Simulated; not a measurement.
# Ce3Br3Ga, PBE: a self-consistent calculation at fixed positions

Program: an electronic-structure code (development build), plane waves with its own PAW datasets. The cell is a crystal's, with a point defect. It was generated, and needn't be a real material.

## Input

Lengths are in Å, energies in eV and positions fractional. Keys for the starting density, mixing and convergence are left out.

```yaml
crystal:
  lattice:
    - [6.327808, -0.13575, 0.193183]
    - [-0.13575, 5.960374, -0.145564]
    - [0.193183, -0.145564, 6.225855]
  atoms:
    - { symbol: Ce, position: [0.504801, 0.483243, 0.958954] }
    - { symbol: Ce, position: [0.953399, 0.502577, 0.49191] }
    - { symbol: Ce, position: [0.52353, 0.98378, 0.520743] }
    - { symbol: Br, position: [0.486704, 0.470387, 0.482208] }
    - { symbol: Ga, position: [0.525718, 0.984197, 0.943148] }
    - { symbol: Br, position: [0.921419, 0.487323, 0.998754] }
    - { symbol: Br, position: [0.984313, 0.003617, 0.506589] }
kpoints:
  mp_grid: { grid: [3, 3, 3], shift: [0.5, 0.0, 0.5] }
magnetization:
  spin_polarized: false
scf:
  occupations: { method: fermi_dirac, width: 0.0219 }
  lower_state_search: "off"
hamiltonian:
  pseudopotentials: { kind: paw }
  xc: pbe
basis:
  ecutwfc: 420
```

## Result

- Free energy: -31864.3911 eV per cell, -4552.0559 eV per atom (its zero depends on the PAW datasets)
- Energy extrapolated to zero smearing: -31864.3668 eV per cell
- Valence electrons: 70
- k-points at the start of the run: 14
- Spin: not polarised

Electrons near each atom are the smooth valence density's integral over a sphere (radii in Å: Ce 1.40, Br 1.40, Ga 1.40). The spheres may overlap, only waves up to 11 Å⁻¹ are summed, and the values aren't ionic charges.

| Atom | Electrons |
|---|---|
| Ce 1 | 9.39 |
| Ce 2 | 9.34 |
| Ce 3 | 9.41 |
| Br 4 | 6.19 |
| Ga 5 | 12.02 |
| Br 6 | 6.16 |
| Br 7 | 6.14 |

Long-wave Fourier components of the smooth valence density, as its integral over the cell times exp(-iG·r), in electrons:

| h k l | d, Å | Re | Im |
|---|---|---|---|
| 1 0 0 | 6.314 | -16.4 | 9.22 |
| 0 0 1 | 6.212 | -3.85 | 7.04 |
| 0 1 0 | 5.951 | -2.59 | -0.28 |
| 1 0 1 | 4.567 | -14.0 | -5.74 |
| 1 -1 0 | 4.425 | -12.4 | -0.52 |
| 0 1 -1 | 4.399 | -1.21 | -3.89 |
| 1 0 -1 | 4.301 | -11.9 | 6.96 |
| 1 1 0 | 4.243 | -12.4 | -1.45 |
| 0 1 1 | 4.202 | -1.57 | 3.86 |
| 1 -1 1 | 3.741 | -3.72 | -2.41 |
| 1 1 1 | 3.516 | -2.82 | -3.71 |
| 1 1 -1 | 3.491 | -2.24 | 1.74 |
| 1 -1 -1 | 3.481 | -1.91 | 2.98 |
| 2 0 0 | 3.157 | 30.7 | 1.67 |

This state isn't known to be the ground state.
